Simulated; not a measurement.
# Ga, r2SCAN: a self-consistent calculation at fixed positions

Program: an electronic-structure code (development build), plane waves with its own PAW datasets. The system is an isolated atom, molecule or cluster in a periodic box.

## Input

Lengths are in Å, energies in eV and positions fractional. Keys for the starting density, mixing and convergence are left out.

```yaml
crystal:
  lattice:
    - [11.044924, 0.0, 0.0]
    - [0.0, 8.513299, 0.0]
    - [0.0, 0.0, 10.237947]
  atoms:
    - { symbol: Ga, position: [0.672732, 0.970747, 0.373018] }
kpoints:
  mp_grid: { grid: [1, 1, 1], shift: [0.0, 0.0, 0.0] }
magnetization:
  spin_polarized: false
scf:
  occupations: { method: fermi_dirac }
  lower_state_search: "off"
hamiltonian:
  pseudopotentials: { kind: paw }
  xc: r2scan
basis:
  ecutwfc: 500
```

## Result

- Free energy: -3787.1339 eV per cell, -3787.1339 eV per atom (its zero depends on the PAW datasets)
- Energy extrapolated to zero smearing: -3787.0019 eV per cell
- Valence electrons: 13
- k-points at the start of the run: 1
- Spin: not polarised

Electrons near each atom are the smooth valence density's integral over a sphere (radii in Å: Ga 1.40). The spheres may overlap, only waves up to 11 Å⁻¹ are summed, and the values aren't ionic charges.

| Atom | Electrons |
|---|---|
| Ga 1 | 11.49 |

Long-wave Fourier components of the smooth valence density, as its integral over the cell times exp(-iG·r), in electrons:

| h k l | d, Å | Re | Im |
|---|---|---|---|
| 1 0 0 | 11.045 | -5.83 | 11.0 |
| 0 0 1 | 10.238 | -8.67 | -8.89 |
| 0 1 0 | 8.513 | 12.0 | 2.24 |
| 1 0 1 | 7.508 | 11.5 | -3.39 |
| 1 0 -1 | 7.508 | -3.68 | -11.4 |
| 1 1 0 | 6.743 | -7.33 | 9.27 |
| 1 -1 0 | 6.743 | -3.51 | 11.3 |
| 0 1 1 | 6.546 | -6.53 | -9.78 |
| 0 1 -1 | 6.546 | -9.61 | 6.78 |
| 1 1 1 | 5.631 | 11.3 | -1.18 |
| 1 1 -1 | 5.631 | -1.46 | -11.3 |
| 1 -1 1 | 5.631 | 10.1 | -5.17 |
| 1 -1 -1 | 5.631 | -5.42 | -10.0 |
| 2 0 0 | 5.522 | -6.36 | -9.30 |

This state isn't known to be the ground state.
